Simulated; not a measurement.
# F6KVCs, PBE +U: a self-consistent calculation at fixed positions

Program: an electronic-structure code (development build), plane waves with its own PAW datasets. The cell is a crystal's, with a point defect. It was generated, and needn't be a real material.

## Input

Lengths are in Å, energies in eV and positions fractional. Keys for the starting density, mixing and convergence are left out.

```yaml
crystal:
  lattice:
    - [0.069521, 4.70815, 4.730985]
    - [4.554795, 0.126975, 4.673531]
    - [4.630468, 4.726369, 0.051302]
  atoms:
    - { symbol: F, position: [0.77846, 0.222652, 0.214856] }
    - { symbol: F, position: [0.215047, 0.784606, 0.214032] }
    - { symbol: F, position: [0.211559, 0.78515, 0.78467] }
    - { symbol: F, position: [0.785324, 0.21475, 0.782029] }
    - { symbol: F, position: [0.212442, 0.221981, 0.787799] }
    - { symbol: F, position: [0.780411, 0.782959, 0.218248] }
    - { symbol: K, position: [0.50543, 0.496612, 0.492247] }
    - { symbol: V, position: [0.001471, 0.993421, 0.000106] }
    - { symbol: Cs, position: [0.251696, 0.242567, 0.251152] }
kpoints:
  mp_grid: { grid: [4, 4, 4], shift: [0.0, 0.5, 0.0] }
magnetization:
  spin_polarized: true
scf:
  occupations: { method: fermi_dirac, width: 0.0499 }
hamiltonian:
  pseudopotentials: { kind: paw }
  xc: pbe
  hubbard:
    projectors: all-electron-ortho-atomic
    sites: [{ species: V, l: d, u_eff: 1.97 }]
total_charge: 1
basis:
  ecutwfc: 420
```

## Result

- Free energy: -14978.8391 eV per cell, -1664.3155 eV per atom (its zero depends on the PAW datasets)
- Energy extrapolated to zero smearing: -14978.8391 eV per cell
- Valence electrons: 72
- k-points at the start of the run: 32
- Spin: collinear, with every site's spin moment under 0.01 μB

Electrons near each atom are the smooth valence density's integral over a sphere (radii in Å: F 0.96, K 1.40, V 1.40, Cs 1.40). The spheres may overlap, only waves up to 11 Å⁻¹ are summed, and the values aren't ionic charges.

| Atom | Electrons |
|---|---|
| F 1 | 6.59 |
| F 2 | 6.58 |
| F 3 | 6.60 |
| F 4 | 6.58 |
| F 5 | 6.57 |
| F 6 | 6.58 |
| K 7 | 7.83 |
| V 8 | 12.13 |
| Cs 9 | 6.66 |

Eigenvalues of the Hubbard occupation matrices (spin up; spin down):

- V 8 3d: 0.24 0.24 0.25 0.34 0.34; 0.24 0.24 0.25 0.34 0.34

Long-wave Fourier components of the smooth valence density, as its integral over the cell times exp(-iG·r), in electrons:

| h k l | d, Å | Re | Im |
|---|---|---|---|
| 1 1 1 | 5.439 | 11.1 | 6.14 |
| 0 0 1 | 5.362 | 11.8 | -6.39 |
| 1 0 0 | 5.330 | 11.7 | -5.66 |
| 0 1 0 | 5.244 | 11.5 | -5.78 |
| 1 1 0 | 4.676 | 24.9 | 0.05 |
| 1 0 1 | 4.651 | 25.1 | 0.44 |
| 0 1 1 | 4.556 | 24.9 | 0.66 |
| 2 1 1 | 3.337 | 8.16 | 0.48 |
| 1 1 2 | 3.307 | 8.14 | 0.08 |
| 1 0 -1 | 3.266 | 8.06 | -1.42 |
| 1 2 1 | 3.260 | 7.64 | 1.81 |
| 0 1 -1 | 3.260 | 7.94 | 0.17 |
| 1 -1 0 | 3.205 | 7.80 | -1.03 |
| 2 1 2 | 2.843 | 0.60 | -2.85 |

This state isn't known to be the ground state.
